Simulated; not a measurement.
# Al10OMo, r2SCAN: a self-consistent calculation at fixed positions

Program: an electronic-structure code (development build), plane waves with its own PAW datasets. The cell is a crystal's, with a point defect. It was generated, and needn't be a real material.

## Input

Lengths are in Å, energies in eV and positions fractional. Keys for the starting density, mixing and convergence are left out.

```yaml
crystal:
  lattice:
    - [2.392208, 4.178309, 0.016391]
    - [-2.397235, 4.181212, 0.013546]
    - [0.0067, -2.755983, 8.568801]
  atoms:
    - { symbol: Al, position: [0.576869, 0.927543, 0.747248] }
    - { symbol: Al, position: [0.245658, 0.586824, 0.764439] }
    - { symbol: Al, position: [0.916122, 0.260095, 0.742204] }
    - { symbol: Al, position: [0.423352, 0.085366, 0.253026] }
    - { symbol: Al, position: [0.763954, 0.410765, 0.253005] }
    - { symbol: Al, position: [0.093984, 0.743264, 0.262783] }
    - { symbol: O, position: [0.013494, 0.987632, 0.001542] }
    - { symbol: Mo, position: [0.506937, 0.513914, 0.501489] }
    - { symbol: Al, position: [0.175729, 0.165229, 0.50229] }
    - { symbol: Al, position: [0.328792, 0.328584, 0.004002] }
    - { symbol: Al, position: [0.846472, 0.828534, 0.497766] }
    - { symbol: Al, position: [0.676426, 0.668326, 0.002834] }
kpoints:
  mp_grid: { grid: [5, 5, 2], shift: [0.0, 0.5, 0.5] }
magnetization:
  spin_polarized: false
scf:
  occupations: { method: fermi_dirac, width: 0.0704 }
  lower_state_search: "off"
hamiltonian:
  pseudopotentials: { kind: paw }
  xc: r2scan
basis:
  ecutwfc: 500
```

## Result

- Free energy: -10937.2229 eV per cell, -911.4352 eV per atom (its zero depends on the PAW datasets)
- Energy extrapolated to zero smearing: -10937.1731 eV per cell
- Valence electrons: 50
- k-points at the start of the run: 25
- Spin: not polarised

Electrons near each atom are the smooth valence density's integral over a sphere (radii in Å: Al 1.40, O 0.95, Mo 1.40). The spheres may overlap, only waves up to 11 Å⁻¹ are summed, and the values aren't ionic charges.

| Atom | Electrons |
|---|---|
| Al 1 | 2.36 |
| Al 2 | 2.28 |
| Al 3 | 2.37 |
| Al 4 | 2.34 |
| Al 5 | 2.35 |
| Al 6 | 2.41 |
| O 7 | 5.46 |
| Mo 8 | 12.94 |
| Al 9 | 2.50 |
| Al 10 | 2.22 |
| Al 11 | 2.48 |
| Al 12 | 2.19 |

Long-wave Fourier components of the smooth valence density, as its integral over the cell times exp(-iG·r), in electrons:

| h k l | d, Å | Re | Im |
|---|---|---|---|
| 0 0 1 | 8.579 | -7.41 | -0.05 |
| 0 0 2 | 4.289 | 13.0 | -0.01 |
| 1 1 -1 | 4.121 | -5.09 | 1.31 |
| 0 1 0 | 4.106 | -4.96 | 1.16 |
| 1 0 0 | 4.103 | -4.77 | -0.12 |
| 1 1 0 | 3.984 | 12.3 | -1.26 |
| 0 1 -1 | 3.954 | 12.5 | -0.40 |
| 1 0 -1 | 3.947 | 12.5 | -0.70 |
| 1 0 1 | 3.497 | 12.0 | -0.95 |
| 0 1 1 | 3.496 | 12.0 | -0.52 |
| 1 1 -2 | 3.494 | 12.4 | -1.10 |
| 1 1 1 | 3.256 | -3.64 | 1.12 |
| 0 1 -2 | 3.230 | -3.31 | 1.25 |
| 1 0 -2 | 3.225 | -3.76 | -0.18 |

This state isn't known to be the ground state.
